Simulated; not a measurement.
# CuNiSb2, a composed functional: a self-consistent calculation at fixed positions

Program: an electronic-structure code (development build), plane waves with its own PAW datasets. The cell is a slab in vacuum. It was generated, and needn't be a real material.

## Input

Lengths are in Å, energies in eV and positions fractional. Keys for the starting density, mixing and convergence are left out.

```yaml
crystal:
  lattice:
    - [3.987916, 0.0, 0.0]
    - [-2.141315, -3.549744, 0.0]
    - [0.0, 0.0, 20.96174834]
  atoms:
    - { symbol: Cu, position: [0.980412, 0.983651, 0.52676197] }
    - { symbol: Ni, position: [0.006078, 0.998827, 0.40550053] }
    - { symbol: Sb, position: [0.632551, 0.277615, 0.59449947] }
    - { symbol: Sb, position: [0.317993, 0.64143, 0.45356435] }
kpoints:
  mp_grid: { grid: [5, 5, 1], shift: [0.5, 0.0, 0.0] }
magnetization:
  spin_polarized: false
scf:
  occupations: { method: fermi_dirac }
  lower_state_search: "off"
hamiltonian:
  pseudopotentials: { kind: paw }
  xc: { exchange: rpw86, correlation: vwn5 }
efield:
  axis: 3
  dipole_correction: true
basis:
  ecutwfc: 420
```

## Result

- Free energy: -25769.8380 eV per cell, -6442.4595 eV per atom (its zero depends on the PAW datasets)
- Energy extrapolated to zero smearing: -25769.7947 eV per cell
- Valence electrons: 67
- k-points at the start of the run: 13
- Spin: not polarised

Electrons near each atom are the smooth valence density's integral over a sphere (radii in Å: Cu 1.40, Ni 1.38, Sb 1.40). The spheres may overlap, only waves up to 11 Å⁻¹ are summed, and the values aren't ionic charges.

| Atom | Electrons |
|---|---|
| Cu 1 | 18.58 |
| Ni 2 | 17.51 |
| Sb 3 | 12.98 |
| Sb 4 | 13.19 |

Long-wave Fourier components of the smooth valence density, as the integral over the cell of the density times exp(-iG·r), in electrons:

| h k l | d, Å | Re | Im |
|---|---|---|---|
| 0 0 1 | 20.962 | -59.9 | -2.82 |
| 0 0 2 | 10.481 | 41.2 | 4.80 |
| 0 0 3 | 6.987 | -17.9 | -5.15 |
| 0 0 4 | 5.240 | -2.20 | 3.36 |
| 0 0 5 | 4.192 | 13.9 | 0.39 |
| 0 1 0 | 3.550 | 22.1 | -0.40 |
| 1 -1 0 | 3.538 | 19.6 | 0.71 |
| 0 1 1 | 3.500 | -12.4 | -5.60 |
| 0 1 -1 | 3.500 | -27.4 | 3.75 |
| 0 0 6 | 3.494 | -16.0 | -5.20 |
| 1 -1 1 | 3.489 | -11.5 | -9.41 |
| 1 -1 -1 | 3.489 | -24.6 | 5.84 |
| 1 0 0 | 3.415 | 19.1 | -0.33 |
| 1 0 1 | 3.370 | -24.8 | -6.80 |

This state isn't known to be the ground state. Spin polarisation was switched off, and a magnetic state may lie much lower.
